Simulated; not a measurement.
# Ru6Ce6Si6, PBE: a self-consistent calculation at fixed positions

Program: an electronic-structure code (development build), plane waves with its own PAW datasets. The cell is a slab in vacuum. It was generated, and needn't be a real material.

## Input

Lengths are in Å, energies in eV and positions fractional. Keys for the starting density, mixing and convergence are left out.

```yaml
crystal:
  lattice:
    - [8.236409, 0.0, 0.0]
    - [-0.146534, -4.280476, 0.0]
    - [0.0, 0.0, 23.376519]
  atoms:
    - { symbol: Ru, position: [0.980644, 0.742084, 0.012493] }
    - { symbol: Ru, position: [0.730668, 0.785696, 0.169574] }
    - { symbol: Ru, position: [0.446012, 0.816866, 0.321666] }
    - { symbol: Ru, position: [0.825463, 0.238748, 0.085577] }
    - { symbol: Ru, position: [0.582411, 0.314114, 0.240819] }
    - { symbol: Ru, position: [0.347748, 0.304513, 0.403111] }
    - { symbol: Ce, position: [0.496766, 0.283261, 0.117623] }
    - { symbol: Ce, position: [0.242216, 0.285018, 0.267292] }
    - { symbol: Ce, position: [0.979525, 0.332959, 0.427567] }
    - { symbol: Ce, position: [0.092543, 0.771801, 0.138707] }
    - { symbol: Ce, position: [0.841887, 0.776484, 0.294709] }
    - { symbol: Ce, position: [0.595972, 0.798647, 0.4481] }
    - { symbol: Si, position: [0.115968, 0.247554, 0.042593] }
    - { symbol: Si, position: [0.866686, 0.308888, 0.193214] }
    - { symbol: Si, position: [0.598233, 0.309118, 0.348053] }
    - { symbol: Si, position: [0.718997, 0.748455, 0.057792] }
    - { symbol: Si, position: [0.463846, 0.799462, 0.222488] }
    - { symbol: Si, position: [0.210566, 0.800467, 0.36887] }
kpoints:
  mp_grid: { grid: [3, 4, 1], shift: [0.5, 0.5, 0.0] }
magnetization:
  spin_polarized: false
scf:
  occupations: { method: fermi_dirac }
  lower_state_search: "off"
hamiltonian:
  pseudopotentials: { kind: paw }
  xc: pbe
basis:
  ecutwfc: 420
```

## Result

- Free energy: -78544.8350 eV per cell, -4363.6019 eV per atom (its zero depends on the PAW datasets)
- Energy extrapolated to zero smearing: -78544.0596 eV per cell
- Valence electrons: 192
- k-points at the start of the run: 6
- Spin: not polarised

Electrons near each atom are the smooth valence density's integral over a sphere (radii in Å: Ru 1.40, Ce 1.40, Si 1.40). The spheres may overlap, only waves up to 11 Å⁻¹ are summed, and the values aren't ionic charges.

| Atom | Electrons |
|---|---|
| Ru 1 | 14.99 |
| Ru 2 | 15.29 |
| Ru 3 | 15.47 |
| Ru 4 | 15.27 |
| Ru 5 | 15.38 |
| Ru 6 | 15.12 |
| Ce 7 | 9.36 |
| Ce 8 | 9.39 |
| Ce 9 | 9.28 |
| Ce 10 | 9.32 |
| Ce 11 | 9.29 |
| Ce 12 | 9.30 |
| Si 13 | 3.26 |
| Si 14 | 3.56 |
| Si 15 | 3.55 |
| Si 16 | 3.61 |
| Si 17 | 3.87 |
| Si 18 | 3.61 |

Long-wave Fourier components of the smooth valence density, as the integral over the cell of the density times exp(-iG·r), in electrons:

| h k l | d, Å | Re | Im |
|---|---|---|---|
| 0 0 1 | 23.377 | 12.8 | -127 |
| 0 0 2 | 11.688 | -12.7 | -3.10 |
| 1 0 0 | 8.232 | -10.7 | 21.2 |
| 0 0 3 | 7.792 | 8.05 | -33.1 |
| 1 0 1 | 7.764 | 43.3 | 46.1 |
| 1 0 -1 | 7.764 | 17.0 | 1.58 |
| 1 0 2 | 6.730 | 63.1 | -19.6 |
| 1 0 -2 | 6.730 | 1.20 | 18.7 |
| 0 0 4 | 5.844 | -6.85 | -0.58 |
| 1 0 3 | 5.659 | 7.14 | -33.7 |
| 1 0 -3 | 5.659 | 5.36 | -4.63 |
| 1 0 4 | 4.765 | 5.79 | 1.04 |
| 1 0 -4 | 4.765 | 8.79 | 11.3 |
| 0 0 5 | 4.675 | 4.42 | -17.2 |

This state isn't known to be the ground state. Spin polarisation was switched off, and a magnetic state may lie much lower.
